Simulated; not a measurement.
# F12Ru2Pt2, r2SCAN: a self-consistent calculation at fixed positions

Program: an electronic-structure code (development build), plane waves with its own PAW datasets. The cell is a known structure type with other elements put in, then strained and with its atoms displaced. It was generated, and needn't be a real material.

## Input

Lengths are in Å, energies in eV and positions fractional. Keys for the starting density, mixing and convergence are left out.

```yaml
crystal:
  lattice:
    - [2.602324, 4.393572, -0.056058]
    - [-5.152122, -0.081765, 0.033412]
    - [-2.546478, -1.521877, 9.512615]
  atoms:
    - { symbol: F, position: [0.319631, 0.266796, 0.122202] }
    - { symbol: F, position: [0.665643, 0.782039, 0.856938] }
    - { symbol: Ru, position: [0.036846, 0.017192, 0.997997] }
    - { symbol: Ru, position: [0.508829, 0.477807, 0.4987] }
    - { symbol: F, position: [0.699595, 0.981228, 0.113368] }
    - { symbol: F, position: [0.248695, 0.039458, 0.875949] }
    - { symbol: F, position: [0.448191, 0.805242, 0.404204] }
    - { symbol: F, position: [0.536846, 0.124663, 0.660659] }
    - { symbol: F, position: [0.042842, 0.579981, 0.152552] }
    - { symbol: F, position: [0.985163, 0.399856, 0.892869] }
    - { symbol: F, position: [0.11361, 0.222966, 0.370578] }
    - { symbol: F, position: [0.947052, 0.807438, 0.628009] }
    - { symbol: F, position: [0.740631, 0.480606, 0.388704] }
    - { symbol: F, position: [0.234257, 0.521113, 0.607355] }
    - { symbol: Pt, position: [0.655376, 0.200158, 0.237322] }
    - { symbol: Pt, position: [0.330263, 0.83603, 0.757212] }
kpoints:
  mp_grid: { grid: [4, 4, 2], shift: [0.5, 0.5, 0.0] }
magnetization:
  spin_polarized: false
scf:
  occupations: { method: fermi_dirac, width: 0.09 }
  lower_state_search: "off"
hamiltonian:
  pseudopotentials: { kind: paw }
  xc: r2scan
basis:
  ecutwfc: 500
```

## Result

- Free energy: -46553.5418 eV per cell, -2909.5964 eV per atom (its zero depends on the PAW datasets)
- Energy extrapolated to zero smearing: -46553.4179 eV per cell
- Valence electrons: 152
- k-points at the start of the run: 16
- Spin: not polarised

Electrons near each atom are the smooth valence density's integral over a sphere (radii in Å: F 0.96, Ru 1.40, Pt 1.40). The spheres may overlap, only waves up to 11 Å⁻¹ are summed, and the values aren't ionic charges.

| Atom | Electrons |
|---|---|
| F 1 | 6.86 |
| F 2 | 6.83 |
| Ru 3 | 15.69 |
| Ru 4 | 15.48 |
| F 5 | 6.71 |
| F 6 | 6.86 |
| F 7 | 6.75 |
| F 8 | 7.24 |
| F 9 | 6.65 |
| F 10 | 6.67 |
| F 11 | 6.68 |
| F 12 | 6.72 |
| F 13 | 6.78 |
| F 14 | 6.67 |
| Pt 15 | 16.83 |
| Pt 16 | 18.53 |

Long-wave Fourier components of the smooth valence density, as its integral over the cell times exp(-iG·r), in electrons:

| h k l | d, Å | Re | Im |
|---|---|---|---|
| 0 0 1 | 9.482 | 1.28 | 1.39 |
| 0 0 2 | 4.741 | -2.51 | -0.08 |
| 1 -1 -1 | 4.428 | -1.81 | 2.84 |
| 0 1 0 | 4.343 | 10.8 | -4.54 |
| 1 0 0 | 4.294 | -10.7 | -6.98 |
| 1 -1 0 | 4.260 | -5.68 | -3.26 |
| 0 1 1 | 4.191 | 0.03 | 4.44 |
| 1 0 -1 | 4.175 | 3.63 | -2.28 |
| 1 -1 -2 | 3.803 | 49.6 | -1.36 |
| 0 1 -1 | 3.743 | 55.5 | -13.5 |
| 1 0 1 | 3.692 | 44.9 | -0.97 |
| 1 -1 1 | 3.504 | 0.64 | 1.04 |
| 1 0 -2 | 3.477 | 12.9 | -2.86 |
| 0 1 2 | 3.469 | -13.7 | -1.78 |

This state isn't known to be the ground state.
